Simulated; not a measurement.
# Sr2N4H8, PBE: a self-consistent calculation at fixed positions

Program: an electronic-structure code (development build), plane waves with its own PAW datasets. The cell is strained, with displaced atoms. It was generated, and needn't be a real material.

## Input

Lengths are in Å, energies in eV and positions fractional. Keys for the starting density, mixing and convergence are left out.

```yaml
crystal:
  lattice:
    - [-0.124142, 5.468944, 0.009758]
    - [5.707081, -0.124142, -0.236093]
    - [3.027736, 2.662636, -5.656488]
  atoms:
    - { symbol: Sr, position: [0.99368, 0.000767, 0.008255] }
    - { symbol: Sr, position: [0.75488, 0.270999, 0.480722] }
    - { symbol: "N", position: [0.217554, 0.248561, 0.528402] }
    - { symbol: "N", position: [0.985049, 0.50071, 0.008009] }
    - { symbol: "N", position: [0.519171, 0.020708, 0.968318] }
    - { symbol: "N", position: [0.779252, 0.767515, 0.475513] }
    - { symbol: H, position: [0.846909, 0.695118, 0.604864] }
    - { symbol: H, position: [0.436303, 0.801701, 0.086698] }
    - { symbol: H, position: [0.531257, 0.695509, 0.600463] }
    - { symbol: H, position: [0.471432, 0.108015, 0.100745] }
    - { symbol: H, position: [0.893146, 0.567352, 0.892485] }
    - { symbol: H, position: [0.295368, 0.133472, 0.396611] }
    - { symbol: H, position: [0.208557, 0.570029, 0.900512] }
    - { symbol: H, position: [0.293188, 0.448919, 0.403096] }
kpoints:
  mp_grid: { grid: [4, 4, 3], shift: [0.0, 0.5, 0.5] }
magnetization:
  spin_polarized: false
scf:
  occupations: { method: fermi_dirac }
  lower_state_search: "off"
hamiltonian:
  pseudopotentials: { kind: paw }
  xc: pbe
basis:
  ecutwfc: 420
```

## Result

- Free energy: -8757.2734 eV per cell, -625.5195 eV per atom (its zero depends on the PAW datasets)
- Energy extrapolated to zero smearing: -8757.2734 eV per cell
- Valence electrons: 48
- k-points at the start of the run: 24
- Spin: not polarised

Electrons near each atom are the smooth valence density's integral over a sphere (radii in Å: Sr 1.40, N 1.02, H 0.66). The spheres may overlap, only waves up to 11 Å⁻¹ are summed, and the values aren't ionic charges.

| Atom | Electrons |
|---|---|
| Sr 1 | 8.03 |
| Sr 2 | 8.03 |
| N 3 | 4.99 |
| N 4 | 5.12 |
| N 5 | 5.00 |
| N 6 | 5.03 |
| H 7 | 0.97 |
| H 8 | 0.87 |
| H 9 | 0.69 |
| H 10 | 0.72 |
| H 11 | 0.93 |
| H 12 | 0.61 |
| H 13 | 0.83 |
| H 14 | 1.00 |

Long-wave Fourier components of the smooth valence density, as its integral over the cell times exp(-iG·r), in electrons:

| h k l | d, Å | Re | Im |
|---|---|---|---|
| 0 0 1 | 5.529 | 0.10 | -0.39 |
| 0 1 1 | 5.239 | 6.93 | 6.16 |
| 1 0 0 | 4.901 | 7.77 | 7.04 |
| 1 0 1 | 4.898 | 6.16 | -6.04 |
| 0 1 0 | 4.894 | 5.48 | -6.25 |
| 1 -1 0 | 4.031 | -0.20 | -0.40 |
| 1 1 1 | 3.856 | 0.05 | 0.00 |
| 1 -1 -1 | 3.354 | -6.78 | -0.10 |
| 1 1 2 | 3.250 | -6.79 | -0.10 |
| 0 1 2 | 3.219 | 4.52 | -4.98 |
| 1 -1 1 | 3.168 | -7.05 | -0.23 |
| 1 1 0 | 3.083 | -6.43 | 0.27 |
| 1 0 -1 | 3.057 | 2.76 | -3.71 |
| 1 0 2 | 3.055 | 3.97 | 4.47 |

This state isn't known to be the ground state.
